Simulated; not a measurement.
# Ba4PAs, RPBE with spin-orbit coupling: a self-consistent calculation at fixed positions

Program: an electronic-structure code (development build), plane waves with its own PAW datasets. The cell is a crystal's, with a point defect. It was generated, and needn't be a real material.

## Input

Lengths are in Å, energies in eV and positions fractional. Keys for the starting density, mixing and convergence are left out.

```yaml
crystal:
  lattice:
    - [0.009937, 5.139378, 0.05452]
    - [5.006427, 0.009937, -0.027081]
    - [2.554003, 2.482409, -8.315568]
  atoms:
    - { symbol: Ba, position: [0.48041, 0.971054, 0.011585] }
    - { symbol: Ba, position: [0.965295, 0.500281, 0.003558] }
    - { symbol: Ba, position: [0.363174, 0.304638, 0.345017] }
    - { symbol: Ba, position: [0.694033, 0.660799, 0.646727] }
    - { symbol: P, position: [0.104516, 0.117338, 0.746624] }
    - { symbol: As, position: [0.83897, 0.872596, 0.296124] }
kpoints:
  mp_grid: { grid: [4, 4, 2], shift: [0.5, 0.5, 0.0] }
magnetization:
  noncollinear: true
  spin_orbit: true
scf:
  occupations: { method: fermi_dirac, width: 0.1024 }
hamiltonian:
  pseudopotentials: { kind: paw_fr }
  xc: rpbe
basis:
  ecutwfc: 420
```

## Result

- Free energy: -29480.7774 eV per cell, -4913.4629 eV per atom (its zero depends on the PAW datasets)
- Energy extrapolated to zero smearing: -29480.7152 eV per cell
- Valence electrons: 60
- k-points at the start of the run: 16
- Spin: spinor wavefunctions, with every site's spin moment under 0.01 μB

Electrons near each atom are the smooth valence density's integral over a sphere (radii in Å: Ba 1.40, P 1.39, As 1.40). The spheres may overlap, only waves up to 11 Å⁻¹ are summed, and the values aren't ionic charges.

| Atom | Electrons |
|---|---|
| Ba 1 | 7.45 |
| Ba 2 | 7.46 |
| Ba 3 | 7.39 |
| Ba 4 | 7.40 |
| P 5 | 4.31 |
| As 6 | 14.07 |

Long-wave Fourier components of the smooth valence density, as its integral over the cell times exp(-iG·r), in electrons:

| h k l | d, Å | Re | Im |
|---|---|---|---|
| 0 0 1 | 8.328 | 2.96 | -10.2 |
| 1 0 0 | 4.940 | 3.29 | 10.5 |
| 1 0 1 | 4.880 | 5.46 | -5.05 |
| 0 1 1 | 4.809 | 2.62 | -8.46 |
| 0 1 0 | 4.780 | 6.01 | 7.31 |
| 0 0 2 | 4.164 | -5.85 | 5.32 |
| 1 0 -1 | 3.812 | -3.70 | -0.94 |
| 0 1 2 | 3.738 | -4.20 | 1.17 |
| 1 0 2 | 3.731 | -3.71 | -3.52 |
| 0 1 -1 | 3.698 | -3.08 | 5.18 |
| 1 1 1 | 3.593 | 14.3 | -2.29 |
| 1 -1 0 | 3.578 | 13.5 | -0.65 |
| 1 -1 -1 | 3.316 | -16.9 | 7.46 |
| 1 1 0 | 3.308 | -14.3 | 6.55 |

This state isn't known to be the ground state.
